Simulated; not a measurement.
# Ni4Te4, PBE: a self-consistent calculation at fixed positions

Program: an electronic-structure code (development build), plane waves with its own PAW datasets. The cell is strained, with displaced atoms. It was generated, and needn't be a real material.

## Input

Lengths are in Å, energies in eV and positions fractional. Keys for the starting density, mixing and convergence are left out.

```yaml
crystal:
  lattice:
    - [2.070636, 3.471671, -5.315448]
    - [-1.876596, 3.450952, 0.058499]
    - [1.891734, 3.551001, 5.300098]
  atoms:
    - { symbol: Ni, position: [0.017073, 0.973892, 0.027845] }
    - { symbol: Ni, position: [0.508977, 0.008035, 0.504641] }
    - { symbol: Ni, position: [0.2567, 0.025167, 0.731295] }
    - { symbol: Ni, position: [0.735525, 0.027021, 0.237092] }
    - { symbol: Te, position: [0.04142, 0.325492, 0.294228] }
    - { symbol: Te, position: [0.538278, 0.328033, 0.777726] }
    - { symbol: Te, position: [0.435735, 0.671939, 0.204727] }
    - { symbol: Te, position: [0.9465, 0.648788, 0.684427] }
kpoints:
  mp_grid: { grid: [3, 5, 3], shift: [0.0, 0.5, 0.0] }
magnetization:
  spin_polarized: false
scf:
  occupations: { method: fermi_dirac }
  lower_state_search: "off"
hamiltonian:
  pseudopotentials: { kind: paw }
  xc: pbe
basis:
  ecutwfc: 420
```

## Result

- Free energy: -51279.6370 eV per cell, -6409.9546 eV per atom (its zero depends on the PAW datasets)
- Energy extrapolated to zero smearing: -51279.5604 eV per cell
- Valence electrons: 136
- k-points at the start of the run: 23
- Spin: not polarised

Electrons near each atom are the smooth valence density's integral over a sphere (radii in Å: Ni 1.38, Te 1.40). The spheres may overlap, only waves up to 11 Å⁻¹ are summed, and the values aren't ionic charges.

| Atom | Electrons |
|---|---|
| Ni 1 | 17.86 |
| Ni 2 | 17.97 |
| Ni 3 | 17.85 |
| Ni 4 | 17.78 |
| Te 5 | 14.26 |
| Te 6 | 14.25 |
| Te 7 | 14.25 |
| Te 8 | 14.22 |

Long-wave Fourier components of the smooth valence density, as its integral over the cell times exp(-iG·r), in electrons:

| h k l | d, Å | Re | Im |
|---|---|---|---|
| 1 0 0 | 5.806 | -2.00 | -2.00 |
| 0 0 1 | 5.687 | -3.80 | -2.72 |
| 1 0 -1 | 5.305 | 1.37 | 3.19 |
| 0 1 1 | 3.716 | 2.31 | -0.02 |
| 1 1 0 | 3.642 | -2.27 | 2.04 |
| 1 1 1 | 3.480 | 39.8 | -7.76 |
| 1 0 1 | 3.417 | 33.7 | -4.50 |
| 0 1 0 | 3.329 | 36.2 | -3.92 |
| 2 0 -1 | 3.171 | 1.28 | -0.42 |
| 1 0 -2 | 3.112 | 3.77 | 4.00 |
| 0 1 2 | 2.931 | 31.5 | 0.41 |
| 2 0 0 | 2.903 | 29.2 | -2.21 |
| 2 1 0 | 2.889 | -32.3 | -5.02 |
| 1 -1 -1 | 2.868 | -31.1 | -2.18 |

This state isn't known to be the ground state.
